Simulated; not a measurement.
# FeGe11O24, PBE +U: a self-consistent calculation at fixed positions

Program: an electronic-structure code (development build), plane waves with its own PAW datasets. The cell is a crystal's, with a point defect. It was generated, and needn't be a real material.

## Input

Lengths are in Å, energies in eV and positions fractional. Keys for the starting density, mixing and convergence are left out.

```yaml
crystal:
  lattice:
    - [4.36432312, 4.36432312, 0.0]
    - [-4.36432312, 4.36432312, 0.0]
    - [0.0, 0.0, 8.64135977]
  atoms:
    - { symbol: Fe, position: [0.0, 0.0, 0.0], spin: 5.0 }
    - { symbol: Ge, position: [0.0, 0.0, 0.333333333] }
    - { symbol: Ge, position: [0.0, 0.0, 0.666666667] }
    - { symbol: Ge, position: [0.5, 0.5, 0.0] }
    - { symbol: Ge, position: [0.5, 0.5, 0.333333333] }
    - { symbol: Ge, position: [0.5, 0.5, 0.666666667] }
    - { symbol: Ge, position: [0.5, 0.0, 0.166666667] }
    - { symbol: Ge, position: [0.5, 0.0, 0.5] }
    - { symbol: Ge, position: [0.5, 0.0, 0.833333333] }
    - { symbol: Ge, position: [0.0, 0.5, 0.166666667] }
    - { symbol: Ge, position: [0.0, 0.5, 0.5] }
    - { symbol: Ge, position: [0.0, 0.5, 0.833333333] }
    - { symbol: O, position: [0.32269602, 0.0, 0.0] }
    - { symbol: O, position: [0.304, 0.0, 0.333333333] }
    - { symbol: O, position: [0.304, 0.0, 0.666666667] }
    - { symbol: O, position: [0.804, 0.5, 0.0] }
    - { symbol: O, position: [0.804, 0.5, 0.333333333] }
    - { symbol: O, position: [0.804, 0.5, 0.666666667] }
    - { symbol: O, position: [0.67730398, 0.0, 0.0] }
    - { symbol: O, position: [0.696, 0.0, 0.333333333] }
    - { symbol: O, position: [0.696, 0.0, 0.666666667] }
    - { symbol: O, position: [0.196, 0.5, 0.0] }
    - { symbol: O, position: [0.196, 0.5, 0.333333333] }
    - { symbol: O, position: [0.196, 0.5, 0.666666667] }
    - { symbol: O, position: [0.5, 0.696, 0.166666667] }
    - { symbol: O, position: [0.5, 0.696, 0.5] }
    - { symbol: O, position: [0.5, 0.696, 0.833333333] }
    - { symbol: O, position: [0.0, 0.208024772, 0.176891813] }
    - { symbol: O, position: [0.0, 0.196, 0.5] }
    - { symbol: O, position: [0.0, 0.208024772, 0.823108187] }
    - { symbol: O, position: [0.5, 0.304, 0.166666667] }
    - { symbol: O, position: [0.5, 0.304, 0.5] }
    - { symbol: O, position: [0.5, 0.304, 0.833333333] }
    - { symbol: O, position: [0.0, 0.791975228, 0.176891813] }
    - { symbol: O, position: [0.0, 0.804, 0.5] }
    - { symbol: O, position: [0.0, 0.791975228, 0.823108187] }
kpoints:
  mp_grid: { grid: [3, 3, 2], shift: [0.0, 0.0, 0.0] }
magnetization:
  spin_polarized: true
scf:
  occupations: { method: fermi_dirac }
hamiltonian:
  pseudopotentials: { kind: paw }
  xc: pbe
  hubbard:
    projectors: all-electron-ortho-atomic
    sites: [{ species: Fe, l: d, u_eff: 4.72 }]
basis:
  ecutwfc: 420
total_charge: -1
```

## Result

- Free energy: -65324.5421 eV per cell, -1814.5706 eV per atom (its zero depends on the PAW datasets)
- Energy extrapolated to zero smearing: -65324.5421 eV per cell
- Valence electrons: 315
- k-points at the start of the run: 8
- Spin: collinear

Electrons near each atom are the smooth valence density's integral over a sphere (radii in Å: Fe 1.40, Ge 1.40, O 0.95). The spheres may overlap, only waves up to 11 Å⁻¹ are summed, and the values aren't ionic charges. The spin moments are the program's own, from other spheres that don't overlap.

| Atom | Electrons | Spin moment, μB |
|---|---|---|
| Fe 1 | 15.90 | 3.95 |
| Ge 2 | 14.68 | 0.00 |
| Ge 3 | 14.68 | 0.00 |
| Ge 4 | 14.59 | 0.00 |
| Ge 5 | 14.61 | 0.00 |
| Ge 6 | 14.61 | 0.00 |
| Ge 7 | 14.92 | 0.00 |
| Ge 8 | 14.61 | 0.00 |
| Ge 9 | 14.92 | 0.00 |
| Ge 10 | 14.92 | 0.00 |
| Ge 11 | 14.61 | 0.00 |
| Ge 12 | 14.92 | 0.00 |
| O 13 | 5.91 | 0.09 |
| O 14 | 5.86 | 0.00 |
| O 15 | 5.86 | 0.00 |
| O 16 | 5.86 | 0.00 |
| O 17 | 5.87 | 0.01 |
| O 18 | 5.87 | 0.01 |
| O 19 | 5.91 | 0.09 |
| O 20 | 5.86 | 0.00 |
| O 21 | 5.86 | 0.00 |
| O 22 | 5.86 | 0.00 |
| O 23 | 5.87 | 0.01 |
| O 24 | 5.87 | 0.01 |
| O 25 | 5.86 | 0.00 |
| O 26 | 5.86 | 0.00 |
| O 27 | 5.86 | 0.00 |
| O 28 | 5.87 | 0.09 |
| O 29 | 5.87 | 0.00 |
| O 30 | 5.87 | 0.09 |
| O 31 | 5.86 | 0.00 |
| O 32 | 5.86 | 0.00 |
| O 33 | 5.86 | 0.00 |
| O 34 | 5.87 | 0.09 |
| O 35 | 5.87 | 0.00 |
| O 36 | 5.87 | 0.09 |

Eigenvalues of the Hubbard occupation matrices (spin up; spin down):

- Fe 1 3d: 0.99 0.99 1.00 1.00 1.00; 0.03 0.09 0.10 0.28 0.28

Long-wave Fourier components of the smooth valence density, as its integral over the cell times exp(-iG·r), in electrons:

| h k l | d, Å | Re | Im |
|---|---|---|---|
| 0 0 1 | 8.641 | 0.75 | 0.00 |
| 0 1 0 | 6.172 | 0.39 | 0.00 |
| 1 0 0 | 6.172 | 0.85 | 0.00 |
| 0 1 1 | 5.022 | 0.94 | 0.00 |
| 0 1 -1 | 5.022 | 0.94 | 0.00 |
| 1 0 1 | 5.022 | -0.49 | 0.00 |
| 1 0 -1 | 5.022 | -0.49 | 0.00 |
| 1 1 0 | 4.364 | -0.79 | 0.00 |
| 1 -1 0 | 4.364 | -0.79 | 0.00 |
| 0 0 2 | 4.321 | -0.36 | 0.00 |
| 1 1 1 | 3.896 | -0.32 | 0.00 |
| 1 1 -1 | 3.896 | -0.32 | 0.00 |
| 1 -1 1 | 3.896 | -0.32 | 0.00 |
| 1 -1 -1 | 3.896 | -0.32 | 0.00 |

This state isn't known to be the ground state.
